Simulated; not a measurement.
# H4S2, ωPBEh: a self-consistent calculation at fixed positions

Program: an electronic-structure code (development build), plane waves with its own PAW datasets. The cell is strained, with displaced atoms. It was generated, and needn't be a real material.

## Input

Lengths are in Å, energies in eV and positions fractional. Keys for the starting density, mixing and convergence are left out.

```yaml
crystal:
  lattice:
    - [-2.927828, 6.016878, 3.007599]
    - [2.733763, -0.035493, 2.88452]
    - [2.771675, 2.967065, -0.073405]
  atoms:
    - { symbol: H, position: [0.131847, 0.442779, 0.261903] }
    - { symbol: H, position: [0.643633, 0.895024, 0.276412] }
    - { symbol: H, position: [0.351249, 0.155673, 0.820977] }
    - { symbol: H, position: [0.869815, 0.666109, 0.76703] }
    - { symbol: S, position: [0.964144, 0.993322, 0.031224] }
    - { symbol: S, position: [0.504834, 0.505719, 0.98146] }
kpoints:
  mp_grid: { grid: [2, 3, 3], shift: [0, 0, 0] }
magnetization:
  spin_polarized: false
scf:
  occupations: { method: fermi_dirac }
hamiltonian:
  pseudopotentials: { kind: paw }
  xc: wpbeh
basis:
  ecutwfc: 420
```

## Result

The hybrid ran on the mesh above. Its free energy and density were then corrected to a 3×5×5 mesh, by adding the change that a PBE run showed between the two meshes.

- Free energy: -1860.1918 eV per cell, -310.0320 eV per atom (its zero depends on the PAW datasets)
- Valence electrons: 16
- k-points at the start of the run: 10
- Spin: not polarised

Electrons near each atom are the smooth valence density's integral over a sphere (radii in Å: H 0.66, S 1.32). The spheres may overlap, only waves up to 11 Å⁻¹ are summed, and the values aren't ionic charges.

| Atom | Electrons |
|---|---|
| H 1 | 0.35 |
| H 2 | 0.36 |
| H 3 | 0.37 |
| H 4 | 0.36 |
| S 5 | 4.84 |
| S 6 | 4.83 |

Long-wave Fourier components of the smooth valence density, as the integral over the cell of the density times exp(-iG·r), in electrons:

| h k l | d, Å | Re | Im |
|---|---|---|---|
| 1 0 0 | 6.872 | -0.04 | 1.26 |
| 1 0 1 | 3.584 | -0.03 | -0.37 |
| 0 1 0 | 3.509 | -0.06 | 0.44 |
| 2 0 0 | 3.436 | 5.49 | 1.21 |
| 0 0 1 | 3.398 | 6.11 | -0.27 |
| 0 1 1 | 3.350 | 0.12 | -0.82 |
| 1 -1 0 | 3.336 | 5.96 | 0.54 |
| 1 1 1 | 3.282 | 5.84 | 0.38 |
| 2 0 1 | 2.996 | 3.02 | 1.27 |
| 1 1 0 | 2.950 | 2.93 | 1.08 |
| 1 -1 -1 | 2.799 | 2.64 | -0.28 |
| 1 0 -1 | 2.694 | -0.23 | 0.91 |
| 2 1 1 | 2.683 | -0.10 | 0.57 |
| 2 -1 0 | 2.665 | -0.31 | 0.89 |

This state isn't known to be the ground state.
